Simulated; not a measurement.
# KCoF3, a composed functional: a self-consistent calculation at fixed positions

Program: an electronic-structure code (development build), plane waves with its own PAW datasets. The cell is a known structure type with other elements put in, at an estimated volume. It was generated, and needn't be a real material.

## Input

Lengths are in Å, energies in eV and positions fractional. Keys for the starting density, mixing and convergence are left out.

```yaml
crystal:
  lattice:
    - [3.866108, 0.0, 0.0]
    - [0.0, 3.866108, 0.0]
    - [0.0, 0.0, 3.866108]
  atoms:
    - { symbol: K, position: [0.5, 0.5, 0.5], spin: 0.0 }
    - { symbol: Co, position: [0.0, 0.0, 0.0], spin: 3.0 }
    - { symbol: F, position: [0.5, 0.0, 0.0], spin: 0.0 }
    - { symbol: F, position: [0.0, 0.5, 0.0], spin: 0.0 }
    - { symbol: F, position: [0.0, 0.0, 0.5], spin: 0.0 }
kpoints:
  mp_grid: { grid: [5, 5, 5], shift: [0, 0, 0] }
magnetization:
  spin_polarized: true
scf:
  occupations: { method: fermi_dirac, width: 0.0102 }
hamiltonian:
  pseudopotentials: { kind: paw }
  xc: { exchange: pbe, correlation: pbe, exx: { coeff: 0.278 } }
basis:
  ecutwfc: 420
```

## Result

- Free energy: -9092.5334 eV per cell, -1818.5067 eV per atom (its zero depends on the PAW datasets)
- Energy extrapolated to zero smearing: -9092.5334 eV per cell
- Valence electrons: 47
- k-points at the start of the run: 10
- Spin: collinear
- Total spin moment of the cell: about 3.0 μB

Electrons near each atom are the smooth valence density's integral over a sphere (radii in Å: K 1.40, Co 1.39, F 0.96). The spheres may overlap, only waves up to 11 Å⁻¹ are summed, and the values aren't ionic charges. The spin moments are the program's own, from other spheres that don't overlap.

| Atom | Electrons | Spin moment, μB |
|---|---|---|
| K 1 | 7.83 | 0.00 |
| Co 2 | 17.22 | 2.61 |
| F 3 | 6.84 | 0.07 |
| F 4 | 6.84 | 0.07 |
| F 5 | 6.84 | 0.07 |

Long-wave Fourier components of the smooth valence density, as its integral over the cell times exp(-iG·r), in electrons:

| h k l | d, Å | Re | Im |
|---|---|---|---|
| 0 0 1 | 3.866 | 13.8 | 0.00 |
| 0 1 0 | 3.866 | 13.8 | 0.00 |
| 1 0 0 | 3.866 | 13.8 | 0.00 |
| 0 1 1 | 2.734 | 11.3 | 0.00 |
| 0 1 -1 | 2.734 | 11.2 | 0.00 |
| 1 0 1 | 2.734 | 11.2 | 0.00 |
| 1 0 -1 | 2.734 | 11.3 | 0.00 |
| 1 1 0 | 2.734 | 11.2 | 0.00 |
| 1 -1 0 | 2.734 | 11.3 | 0.00 |
| 1 1 1 | 2.232 | -6.56 | 0.00 |
| 1 1 -1 | 2.232 | -6.56 | 0.00 |
| 1 -1 1 | 2.232 | -6.56 | 0.00 |
| 1 -1 -1 | 2.232 | -6.51 | 0.00 |
| 0 0 2 | 1.933 | 23.7 | 0.00 |

This state isn't known to be the ground state.
